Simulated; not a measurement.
# N2Gd, a composed functional: a self-consistent calculation at fixed positions

Program: an electronic-structure code (development build), plane waves with its own PAW datasets. The cell is a known structure type with other elements put in, at an estimated volume. It was generated, and needn't be a real material.

## Input

Lengths are in Å, energies in eV and positions fractional. Keys for the starting density, mixing and convergence are left out.

```yaml
crystal:
  lattice:
    - [1.691425, 2.92963, 0.0]
    - [-1.691425, 2.92963, 0.0]
    - [0.0, 0.0, 4.01656]
  atoms:
    - { symbol: "N", position: [0.3333, 0.3334, 0.5] }
    - { symbol: "N", position: [0.6666, 0.6667, 0.5] }
    - { symbol: Gd, position: [0.0, 0.0, 0.0] }
kpoints:
  mp_grid: { grid: [4, 4, 3], shift: [0, 0, 0] }
magnetization:
  spin_polarized: false
scf:
  occupations: { method: gaussian, width: 0.0175 }
hamiltonian:
  pseudopotentials: { kind: paw }
  xc:
    exchange: pbe
    correlation: pbe
    exx: { coeff: 0.143, omega: 0.336 }
basis:
  ecutwfc: 420
```

## Result

The hybrid ran on the mesh above. Its free energy and density were then corrected to a 6×6×5 mesh, by adding the change that a PBE run showed between the two meshes.

- Free energy: -10090.4017 eV per cell, -3363.4672 eV per atom (its zero depends on the PAW datasets)
- Valence electrons: 28
- Spin: not polarised

Electrons near each atom are the smooth valence density's integral over a sphere (radii in Å: N 1.02, Gd 1.40). The spheres may overlap, only waves up to 11 Å⁻¹ are summed, and the values aren't ionic charges.

| Atom | Electrons |
|---|---|
| N 1 | 4.51 |
| N 2 | 4.51 |
| Gd 3 | 15.91 |

Long-wave Fourier components of the smooth valence density, as its integral over the cell times exp(-iG·r), in electrons:

| h k l | d, Å | Re | Im |
|---|---|---|---|
| 0 0 1 | 4.017 | 5.03 | 0.00 |
| 0 1 0 | 2.930 | 7.10 | 0.00 |
| 1 0 0 | 2.930 | 7.10 | 0.00 |
| 1 1 0 | 2.930 | 7.10 | 0.00 |
| 0 1 1 | 2.367 | 11.0 | 0.00 |
| 0 1 -1 | 2.367 | 11.0 | 0.00 |
| 1 0 1 | 2.367 | 11.0 | 0.00 |
| 1 0 -1 | 2.367 | 11.0 | 0.00 |
| 1 1 1 | 2.367 | 11.0 | 0.00 |
| 1 1 -1 | 2.367 | 11.0 | 0.00 |
| 0 0 2 | 2.008 | 10.2 | 0.00 |
| 1 -1 0 | 1.691 | 7.87 | 0.00 |
| 2 1 0 | 1.691 | 7.86 | 0.00 |
| 1 2 0 | 1.691 | 7.87 | 0.00 |

This state isn't known to be the ground state.
